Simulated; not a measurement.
# Sr2SbMnO6, r2SCAN: a self-consistent calculation at fixed positions

Program: an electronic-structure code (development build), plane waves with its own PAW datasets. The cell matches entry 2101591 of the Crystallography Open Database, at 1.010 times its volume per atom. It carries a charge of +1 e.

## Input

Lengths are in Å, energies in eV and positions fractional. Keys for the starting density, mixing and convergence are left out.

```yaml
crystal:
  lattice:
    - [0.0, 5.543436, 0.0]
    - [5.543436, 0.0, 0.0]
    - [2.771718, 2.771718, -4.032183]
  atoms:
    - { symbol: Sr, position: [0.258, 0.758, 0.484] }
    - { symbol: Sr, position: [0.758, 0.258, 0.484] }
    - { symbol: Sb, position: [0.001, 0.001, 0.998] }
    - { symbol: Mn, position: [0.496, 0.496, 0.008] }
    - { symbol: O, position: [0.767, 0.767, 0.466] }
    - { symbol: O, position: [0.232, 0.232, 0.536] }
    - { symbol: O, position: [0.263, 0.263, 0.956] }
    - { symbol: O, position: [0.263, 0.781, 0.956] }
    - { symbol: O, position: [0.781, 0.781, 0.956] }
    - { symbol: O, position: [0.781, 0.263, 0.956] }
kpoints:
  mp_grid: { grid: [4, 4, 5], shift: [0.5, 0.5, 0.5] }
magnetization:
  spin_polarized: false
scf:
  occupations: { method: fermi_dirac }
  lower_state_search: "off"
hamiltonian:
  pseudopotentials: { kind: paw }
  xc: r2scan
total_charge: 1
basis:
  ecutwfc: 500
```

## Result

- Free energy: -20940.5258 eV per cell, -2094.0526 eV per atom (its zero depends on the PAW datasets)
- Energy extrapolated to zero smearing: -20940.3773 eV per cell
- Valence electrons: 85
- k-points at the start of the run: 26
- Spin: not polarised

Electrons near each atom are the smooth valence density's integral over a sphere (radii in Å: Sr 1.40, Sb 1.40, Mn 1.40, O 0.95). The spheres may overlap, only waves up to 11 Å⁻¹ are summed, and the values aren't ionic charges.

| Atom | Electrons |
|---|---|
| Sr 1 | 7.98 |
| Sr 2 | 7.98 |
| Sb 3 | 14.74 |
| Mn 4 | 14.40 |
| O 5 | 5.75 |
| O 6 | 5.76 |
| O 7 | 5.75 |
| O 8 | 5.75 |
| O 9 | 5.75 |
| O 10 | 5.75 |

Long-wave Fourier components of the smooth valence density, as the integral over the cell of the density times exp(-iG·r), in electrons:

| h k l | d, Å | Re | Im |
|---|---|---|---|
| 0 1 0 | 4.568 | 1.36 | -0.53 |
| 0 1 1 | 4.568 | 1.36 | 0.53 |
| 1 0 0 | 4.568 | 1.36 | -0.53 |
| 1 0 1 | 4.568 | 1.36 | 0.53 |
| 0 0 1 | 4.032 | 19.8 | 4.05 |
| 1 1 1 | 3.920 | 20.3 | 0.00 |
| 1 -1 0 | 3.920 | 20.3 | 0.00 |
| 1 1 0 | 2.811 | 18.1 | -0.49 |
| 1 1 2 | 2.811 | 18.1 | 0.49 |
| 1 -1 1 | 2.811 | 18.1 | 0.49 |
| 1 -1 -1 | 2.811 | 18.1 | -0.49 |
| 0 2 1 | 2.772 | 17.8 | 0.00 |
| 2 0 1 | 2.772 | 17.8 | 0.00 |
| 0 1 2 | 2.419 | -3.22 | 1.19 |

This state isn't known to be the ground state. Spin polarisation was switched off, and a magnetic state may lie much lower.
